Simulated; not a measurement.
# Cu3V2O8, PBE +U: a self-consistent calculation at fixed positions

Program: an electronic-structure code (development build), plane waves with its own PAW datasets. The cell matches entry 9011233 of the Crystallography Open Database, at 1.018 times its volume per atom.

## Input

Lengths are in Å, energies in eV and positions fractional. Keys for the starting density, mixing and convergence are left out.

```yaml
crystal:
  lattice:
    - [5.22734439, 0.0, 0.0]
    - [2.01113927, 4.99783822, 0.0]
    - [0.14961714, 2.44249578, 6.06950418]
  atoms:
    - { symbol: Cu, position: [0.0, 0.0, 0.0], spin: 1.0 }
    - { symbol: Cu, position: [0.2859, 0.21618, 0.31047], spin: 1.0 }
    - { symbol: Cu, position: [0.7141, 0.78382, 0.68953], spin: 1.0 }
    - { symbol: V, position: [0.3712, 0.3538, 0.78267], spin: 2.0 }
    - { symbol: V, position: [0.6288, 0.6462, 0.21733], spin: 2.0 }
    - { symbol: O, position: [0.8601, 0.313, 0.3408] }
    - { symbol: O, position: [0.1399, 0.687, 0.6592] }
    - { symbol: O, position: [0.31, 0.6289, 0.1652] }
    - { symbol: O, position: [0.69, 0.3711, 0.8348] }
    - { symbol: O, position: [0.2365, 0.1929, 0.0267] }
    - { symbol: O, position: [0.7635, 0.8071, 0.9733] }
    - { symbol: O, position: [0.386, 0.1686, 0.607] }
    - { symbol: O, position: [0.614, 0.8314, 0.393] }
kpoints:
  mp_grid: { grid: [4, 4, 3], shift: [0.0, 0.5, 0.0] }
magnetization:
  spin_polarized: true
scf:
  occupations: { method: fermi_dirac }
hamiltonian:
  pseudopotentials: { kind: paw }
  xc: pbe
  hubbard:
    projectors: all-electron-ortho-atomic
    sites:
      - { species: Cu, l: d, u: 3.72, j: 0.55 }
      - { species: V, l: d, u: 5.91, j: 0.49 }
basis:
  ecutwfc: 420
```

## Result

- Free energy: -30225.9248 eV per cell, -2325.0711 eV per atom (its zero depends on the PAW datasets)
- Energy extrapolated to zero smearing: -30225.9224 eV per cell
- Valence electrons: 131
- k-points at the start of the run: 24
- Spin: collinear
- Total spin moment of the cell: about 1.0 μB

Electrons near each atom are the smooth valence density's integral over a sphere (radii in Å: Cu 1.40, V 1.40, O 0.95). The spheres may overlap, only waves up to 11 Å⁻¹ are summed, and the values aren't ionic charges. The spin moments are the program's own, from other spheres that don't overlap.

| Atom | Electrons | Spin moment, μB |
|---|---|---|
| Cu 1 | 18.91 | -0.59 |
| Cu 2 | 18.83 | 0.63 |
| Cu 3 | 18.83 | 0.63 |
| V 4 | 14.44 | 0.01 |
| V 5 | 14.44 | 0.01 |
| O 6 | 5.71 | 0.04 |
| O 7 | 5.71 | 0.04 |
| O 8 | 5.71 | -0.03 |
| O 9 | 5.71 | -0.03 |
| O 10 | 5.75 | 0.00 |
| O 11 | 5.75 | 0.00 |
| O 12 | 5.73 | 0.12 |
| O 13 | 5.73 | 0.12 |

Long-wave Fourier components of the smooth valence density, as the integral over the cell of the density times exp(-iG·r), in electrons:

| h k l | d, Å | Re | Im |
|---|---|---|---|
| 0 0 1 | 6.069 | 11.0 | 0.00 |
| 1 0 0 | 4.811 | -9.34 | 0.00 |
| 0 1 0 | 4.636 | 8.64 | 0.00 |
| 0 1 1 | 4.606 | -2.20 | 0.00 |
| 1 1 0 | 4.276 | -24.0 | 0.00 |
| 1 0 -1 | 4.026 | 31.8 | 0.00 |
| 1 1 1 | 3.954 | 2.53 | 0.00 |
| 1 0 1 | 3.558 | 2.61 | 0.00 |
| 1 1 -1 | 3.167 | 48.1 | 0.00 |
| 0 1 -1 | 3.159 | 20.2 | 0.00 |
| 0 1 2 | 3.131 | 55.9 | 0.00 |
| 0 0 2 | 3.035 | -19.1 | 0.00 |
| 1 -1 -1 | 2.927 | 13.1 | 0.00 |
| 1 -1 0 | 2.831 | 53.0 | 0.00 |

This state isn't known to be the ground state.
